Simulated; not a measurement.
# Al2O2Cl2Ca2H2I2, a composed functional: a self-consistent calculation at fixed positions

Program: an electronic-structure code (development build), plane waves with its own PAW datasets. The cell is a stack of two films. It was generated, and needn't be a real material.

## Input

Lengths are in Å, energies in eV and positions fractional. Keys for the starting density, mixing and convergence are left out.

```yaml
crystal:
  lattice:
    - [3.659715, 0.00795, -0.087093]
    - [0.025569, 12.412304, -0.061712]
    - [-0.135028, -0.02975, 6.024173]
  atoms:
    - { symbol: Al, position: [0.691546, 0.562315, 0.198115] }
    - { symbol: Al, position: [0.177114, 0.002587, 0.161711] }
    - { symbol: O, position: [0.215193, 0.502186, 0.172508] }
    - { symbol: O, position: [0.676685, 0.063799, 0.192526] }
    - { symbol: Cl, position: [0.171906, 0.672518, 0.284005] }
    - { symbol: Cl, position: [0.724666, 0.898705, 0.05525] }
    - { symbol: Ca, position: [0.563297, 0.416857, 0.775286] }
    - { symbol: Ca, position: [0.090277, 0.097193, 0.493116] }
    - { symbol: H, position: [0.094357, 0.261018, 0.79799] }
    - { symbol: H, position: [0.599853, 0.256669, 0.501545] }
    - { symbol: I, position: [0.572935, 0.923663, 0.774044] }
    - { symbol: I, position: [0.104814, 0.581467, 0.511542] }
kpoints:
  mp_grid: { grid: [5, 2, 3], shift: [0.0, 0.0, 0.0] }
magnetization:
  spin_polarized: false
scf:
  occupations: { method: gaussian, width: 0.1727 }
  lower_state_search: "off"
hamiltonian:
  pseudopotentials: { kind: paw }
  xc: { exchange: r2scan, correlation: pbesol }
basis:
  ecutwfc: 500
```

## Result

- Free energy: -23135.3258 eV per cell, -1927.9438 eV per atom (its zero depends on the PAW datasets)
- Energy extrapolated to zero smearing: -23135.3109 eV per cell
- Valence electrons: 88
- k-points at the start of the run: 16
- Spin: not polarised

Electrons near each atom are the smooth valence density's integral over a sphere (radii in Å: Al 1.40, O 0.95, Cl 1.28, Ca 1.40, H 0.66, I 1.40). The spheres may overlap, only waves up to 11 Å⁻¹ are summed, and the values aren't ionic charges.

| Atom | Electrons |
|---|---|
| Al 1 | 2.78 |
| Al 2 | 2.68 |
| O 3 | 5.76 |
| O 4 | 5.73 |
| Cl 5 | 7.25 |
| Cl 6 | 7.37 |
| Ca 7 | 8.30 |
| Ca 8 | 8.51 |
| H 9 | 0.57 |
| H 10 | 0.59 |
| I 11 | 16.04 |
| I 12 | 16.18 |

Long-wave Fourier components of the smooth valence density, as its integral over the cell times exp(-iG·r), in electrons:

| h k l | d, Å | Re | Im |
|---|---|---|---|
| 0 1 0 | 12.412 | 1.66 | 11.9 |
| 0 2 0 | 6.206 | 32.3 | -5.90 |
| 0 0 1 | 6.019 | -9.55 | 2.68 |
| 0 1 -1 | 5.437 | 8.63 | -5.22 |
| 0 1 1 | 5.395 | 13.0 | 5.60 |
| 0 2 -1 | 4.342 | 22.8 | 21.2 |
| 0 2 1 | 4.300 | -22.9 | 25.6 |
| 0 3 0 | 4.137 | 0.39 | 14.0 |
| 1 0 0 | 3.657 | -1.36 | -2.93 |
| 1 1 0 | 3.511 | -8.85 | 19.9 |
| 1 -1 0 | 3.504 | -14.2 | 16.4 |
| 0 3 -1 | 3.425 | 7.94 | -3.10 |
| 0 3 1 | 3.394 | -10.8 | -2.32 |
| 1 0 -1 | 3.191 | -7.70 | 27.8 |

This state isn't known to be the ground state.
